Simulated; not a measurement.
# Co3YbB2N4K2, PBE: a self-consistent calculation at fixed positions

Program: an electronic-structure code (development build), plane waves with its own PAW datasets. The cell is a stack of two films. It was generated, and needn't be a real material.

## Input

Lengths are in Å, energies in eV and positions fractional. Keys for the starting density, mixing and convergence are left out.

```yaml
crystal:
  lattice:
    - [4.392974, -0.011803, 0.009114]
    - [0.123347, -3.435324, -0.01238]
    - [0.025793, 0.04599, 12.484846]
  atoms:
    - { symbol: Co, position: [0.365774, 0.169816, 0.297815] }
    - { symbol: Co, position: [0.619876, 0.12674, 0.114792] }
    - { symbol: Co, position: [0.115828, 0.158468, 0.120667] }
    - { symbol: Yb, position: [0.881694, 0.628814, 0.286869] }
    - { symbol: B, position: [0.376331, 0.659232, 0.168836] }
    - { symbol: B, position: [0.864418, 0.652242, 0.064534] }
    - { symbol: "N", position: [0.928105, 0.172681, 0.480486] }
    - { symbol: "N", position: [0.89494, 0.108973, 0.784028] }
    - { symbol: "N", position: [0.102835, 0.400625, 0.444654] }
    - { symbol: "N", position: [0.053922, 0.333008, 0.728795] }
    - { symbol: K, position: [0.514799, 0.74751, 0.595482] }
    - { symbol: K, position: [0.439851, 0.688499, 0.879901] }
kpoints:
  mp_grid: { grid: [4, 5, 2], shift: [0.0, 0.5, 0.5] }
magnetization:
  spin_polarized: false
scf:
  occupations: { method: fermi_dirac }
  lower_state_search: "off"
hamiltonian:
  pseudopotentials: { kind: paw }
  xc: pbe
basis:
  ecutwfc: 420
```

## Result

- Free energy: -34094.4535 eV per cell, -2841.2045 eV per atom (its zero depends on the PAW datasets)
- Energy extrapolated to zero smearing: -34094.2187 eV per cell
- Valence electrons: 119
- k-points at the start of the run: 20
- Spin: not polarised

Electrons near each atom are the smooth valence density's integral over a sphere (radii in Å: Co 1.39, Yb 1.40, B 1.15, N 1.02, K 1.40). The spheres may overlap, only waves up to 11 Å⁻¹ are summed, and the values aren't ionic charges.

| Atom | Electrons |
|---|---|
| Co 1 | 16.68 |
| Co 2 | 17.36 |
| Co 3 | 17.32 |
| Yb 4 | 22.28 |
| B 5 | 2.80 |
| B 6 | 2.65 |
| N 7 | 5.31 |
| N 8 | 5.11 |
| N 9 | 5.39 |
| N 10 | 5.12 |
| K 11 | 7.83 |
| K 12 | 7.86 |

Long-wave Fourier components of the smooth valence density, as its integral over the cell times exp(-iG·r), in electrons:

| h k l | d, Å | Re | Im |
|---|---|---|---|
| 0 0 1 | 12.485 | 8.54 | -46.7 |
| 0 0 2 | 6.242 | -26.4 | -11.6 |
| 1 0 0 | 4.390 | 6.40 | 1.45 |
| 0 0 3 | 4.162 | -4.33 | -1.61 |
| 1 0 1 | 4.147 | -4.25 | -6.20 |
| 1 0 -1 | 4.136 | -6.72 | 6.95 |
| 1 0 2 | 3.598 | -3.90 | 2.44 |
| 1 0 -2 | 3.583 | -9.46 | -4.83 |
| 0 1 0 | 3.435 | 6.71 | -16.9 |
| 0 1 -1 | 3.318 | 25.8 | -4.54 |
| 0 1 1 | 3.306 | -1.21 | -12.8 |
| 0 0 4 | 3.121 | -11.2 | -29.0 |
| 1 0 3 | 3.027 | -1.75 | -12.3 |
| 0 1 -2 | 3.019 | 20.0 | 17.1 |

This state isn't known to be the ground state.
